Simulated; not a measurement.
# K4H4O4, PBE: a self-consistent calculation at fixed positions

Program: an electronic-structure code (development build), plane waves with its own PAW datasets. The cell is strained, with displaced atoms. It was generated, and needn't be a real material.

## Input

Lengths are in Å, energies in eV and positions fractional. Keys for the starting density, mixing and convergence are left out.

```yaml
crystal:
  lattice:
    - [6.222543, 0.042748, 0.178343]
    - [0.028547, 3.844349, 0.032658]
    - [-2.613329, 0.040521, 7.33161]
  atoms:
    - { symbol: K, position: [0.760243, 0.250685, 0.04569] }
    - { symbol: K, position: [0.741557, 0.762517, 0.456705] }
    - { symbol: K, position: [0.253452, 0.753208, 0.936741] }
    - { symbol: K, position: [0.280325, 0.235134, 0.554752] }
    - { symbol: H, position: [0.302226, 0.147772, 0.229271] }
    - { symbol: H, position: [0.201214, 0.630504, 0.249524] }
    - { symbol: H, position: [0.714006, 0.846496, 0.759598] }
    - { symbol: H, position: [0.810627, 0.363759, 0.742229] }
    - { symbol: O, position: [0.441667, 0.252933, 0.204136] }
    - { symbol: O, position: [0.054545, 0.762072, 0.280021] }
    - { symbol: O, position: [0.560751, 0.738611, 0.789277] }
    - { symbol: O, position: [0.944961, 0.235389, 0.716215] }
kpoints:
  mp_grid: { grid: [3, 5, 3], shift: [0.0, 0.0, 0.0] }
magnetization:
  spin_polarized: false
scf:
  occupations: { method: fermi_dirac }
  lower_state_search: "off"
hamiltonian:
  pseudopotentials: { kind: paw }
  xc: pbe
basis:
  ecutwfc: 420
```

## Result

- Free energy: -8489.2565 eV per cell, -707.4380 eV per atom (its zero depends on the PAW datasets)
- Energy extrapolated to zero smearing: -8489.2565 eV per cell
- Valence electrons: 64
- k-points at the start of the run: 23
- Spin: not polarised

Electrons near each atom are the smooth valence density's integral over a sphere (radii in Å: K 1.40, H 0.66, O 0.95). The spheres may overlap, only waves up to 11 Å⁻¹ are summed, and the values aren't ionic charges.

| Atom | Electrons |
|---|---|
| K 1 | 7.87 |
| K 2 | 7.86 |
| K 3 | 7.88 |
| K 4 | 7.86 |
| H 5 | 0.92 |
| H 6 | 0.76 |
| H 7 | 0.75 |
| H 8 | 0.91 |
| O 9 | 5.72 |
| O 10 | 5.63 |
| O 11 | 5.65 |
| O 12 | 5.71 |

Long-wave Fourier components of the smooth valence density, as its integral over the cell times exp(-iG·r), in electrons:

| h k l | d, Å | Re | Im |
|---|---|---|---|
| 0 0 1 | 7.403 | 0.74 | 1.37 |
| 1 0 0 | 5.920 | -1.25 | 0.21 |
| 1 0 -1 | 5.531 | -1.46 | 0.28 |
| 1 0 1 | 4.053 | -4.82 | -0.61 |
| 0 1 0 | 3.844 | 1.44 | -0.02 |
| 0 0 2 | 3.701 | -1.89 | -0.43 |
| 1 0 -2 | 3.693 | -1.65 | 0.83 |
| 0 1 1 | 3.434 | -1.30 | -0.50 |
| 0 1 -1 | 3.389 | -0.68 | -0.38 |
| 1 1 0 | 3.252 | 0.33 | 0.07 |
| 1 -1 0 | 3.197 | 0.76 | -0.56 |
| 1 1 -1 | 3.165 | 0.81 | -1.30 |
| 1 -1 -1 | 3.148 | -1.21 | 0.54 |
| 2 0 -1 | 3.098 | 0.59 | 0.49 |

This state isn't known to be the ground state.
